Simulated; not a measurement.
# NdAu2K, r2SCANh: a self-consistent calculation at fixed positions

Program: an electronic-structure code (development build), plane waves with its own PAW datasets. The cell is a known structure type with other elements put in, at an estimated volume. It was generated, and needn't be a real material.

## Input

Lengths are in Å, energies in eV and positions fractional. Keys for the starting density, mixing and convergence are left out.

```yaml
crystal:
  lattice:
    - [2.113952, 3.661468, 0.0]
    - [-2.113952, 3.661468, 0.0]
    - [0.0, -2.440979, 7.522858]
  atoms:
    - { symbol: Nd, position: [0.0, 0.0, 0.0] }
    - { symbol: Au, position: [0.26155, 0.26155, 0.78465] }
    - { symbol: Au, position: [0.73845, 0.73845, 0.21535] }
    - { symbol: K, position: [0.5, 0.5, 0.5] }
kpoints:
  mp_grid: { grid: [3, 3, 1], shift: [0, 0, 0] }
magnetization:
  spin_polarized: false
scf:
  occupations: { method: fermi_dirac }
hamiltonian:
  pseudopotentials: { kind: paw }
  xc: r2scanh
basis:
  ecutwfc: 500
```

## Result

The hybrid ran on the mesh above. Its free energy and density were then corrected to a 5×5×3 mesh, by adding the change that an r2SCAN run showed between the two meshes.

- Free energy: -35209.5525 eV per cell, -8802.3881 eV per atom (its zero depends on the PAW datasets)
- Valence electrons: 61
- Spin: not polarised

Electrons near each atom are the smooth valence density's integral over a sphere (radii in Å: Nd 1.40, Au 1.40, K 1.40). The spheres may overlap, only waves up to 11 Å⁻¹ are summed, and the values aren't ionic charges.

| Atom | Electrons |
|---|---|
| Nd 1 | 11.57 |
| Au 2 | 17.93 |
| Au 3 | 17.93 |
| K 4 | 7.88 |

Long-wave Fourier components of the smooth valence density, as its integral over the cell times exp(-iG·r), in electrons:

| h k l | d, Å | Re | Im |
|---|---|---|---|
| 0 0 1 | 7.523 | 11.7 | 0.00 |
| 0 0 2 | 3.761 | -10.9 | 0.00 |
| 0 1 0 | 3.614 | 0.14 | 0.00 |
| 1 0 0 | 3.614 | 0.17 | 0.00 |
| 1 1 -1 | 3.614 | 0.16 | 0.00 |
| 0 1 -1 | 3.483 | -12.8 | 0.00 |
| 1 0 -1 | 3.483 | -12.8 | 0.00 |
| 1 1 0 | 3.483 | -12.7 | 0.00 |
| 0 1 1 | 3.071 | 34.8 | 0.00 |
| 1 0 1 | 3.071 | 34.9 | 0.00 |
| 1 1 -2 | 3.071 | 34.9 | 0.00 |
| 0 1 -2 | 2.844 | -6.66 | 0.00 |
| 1 0 -2 | 2.844 | -6.63 | 0.00 |
| 1 1 1 | 2.844 | -6.66 | 0.00 |

This state isn't known to be the ground state.
